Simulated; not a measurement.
# Sc5Au4P4, PBE: a self-consistent calculation at fixed positions

Program: an electronic-structure code (development build), plane waves with its own PAW datasets. The cell is a known structure type with other elements put in, then strained and with its atoms displaced. It was generated, and needn't be a real material.

## Input

Lengths are in Å, energies in eV and positions fractional. Keys for the starting density, mixing and convergence are left out.

```yaml
crystal:
  lattice:
    - [0.00149, 0.000208, 3.816845]
    - [5.381421, -5.378851, 1.910229]
    - [5.375768, 5.374688, -1.906031]
  atoms:
    - { symbol: Sc, position: [0.494506, 0.99616, 0.993959] }
    - { symbol: Sc, position: [0.124959, 0.062305, 0.318883] }
    - { symbol: Sc, position: [0.211537, 0.671554, 0.064935] }
    - { symbol: Sc, position: [0.868673, 0.933254, 0.669463] }
    - { symbol: Sc, position: [0.804327, 0.323531, 0.934329] }
    - { symbol: Au, position: [0.370858, 0.69709, 0.4732] }
    - { symbol: Au, position: [0.100133, 0.529549, 0.689875] }
    - { symbol: Au, position: [0.61415, 0.304399, 0.524039] }
    - { symbol: Au, position: [0.917938, 0.486275, 0.304299] }
    - { symbol: P, position: [0.262138, 0.197132, 0.685611] }
    - { symbol: P, position: [0.447088, 0.316061, 0.201698] }
    - { symbol: P, position: [0.76076, 0.798139, 0.31415] }
    - { symbol: P, position: [0.558724, 0.686562, 0.797255] }
kpoints:
  mp_grid: { grid: [5, 3, 3], shift: [0.0, 0.5, 0.0] }
magnetization:
  spin_polarized: false
scf:
  occupations: { method: fermi_dirac }
  lower_state_search: "off"
hamiltonian:
  pseudopotentials: { kind: paw }
  xc: pbe
basis:
  ecutwfc: 420
```

## Result

- Free energy: -66307.6894 eV per cell, -5100.5915 eV per atom (its zero depends on the PAW datasets)
- Energy extrapolated to zero smearing: -66307.5624 eV per cell
- Valence electrons: 151
- k-points at the start of the run: 23
- Spin: not polarised

Electrons near each atom are the smooth valence density's integral over a sphere (radii in Å: Sc 1.40, Au 1.40, P 1.39). The spheres may overlap, only waves up to 11 Å⁻¹ are summed, and the values aren't ionic charges.

| Atom | Electrons |
|---|---|
| Sc 1 | 9.58 |
| Sc 2 | 9.56 |
| Sc 3 | 9.59 |
| Sc 4 | 9.59 |
| Sc 5 | 9.56 |
| Au 6 | 18.26 |
| Au 7 | 18.20 |
| Au 8 | 18.18 |
| Au 9 | 18.23 |
| P 10 | 4.91 |
| P 11 | 4.90 |
| P 12 | 5.05 |
| P 13 | 4.97 |

Long-wave Fourier components of the smooth valence density, as its integral over the cell times exp(-iG·r), in electrons:

| h k l | d, Å | Re | Im |
|---|---|---|---|
| 0 1 0 | 7.608 | -27.8 | 2.20 |
| 0 0 1 | 7.602 | -28.4 | -0.42 |
| 0 1 1 | 5.379 | 14.8 | -0.18 |
| 0 1 -1 | 5.377 | 13.2 | -1.57 |
| 0 2 0 | 3.804 | 6.28 | -2.12 |
| 0 0 2 | 3.801 | 6.39 | -0.39 |
| 1 1 0 | 3.598 | 7.63 | 2.85 |
| 1 0 0 | 3.597 | 5.55 | -2.37 |
| 1 1 -1 | 3.597 | 5.64 | -3.92 |
| 1 0 -1 | 3.596 | 3.26 | 2.24 |
| 0 2 1 | 3.402 | 2.92 | -0.40 |
| 0 2 -1 | 3.401 | 11.0 | 1.37 |
| 0 1 2 | 3.401 | 9.33 | -0.02 |
| 0 1 -2 | 3.400 | 3.93 | -1.29 |

This state isn't known to be the ground state.
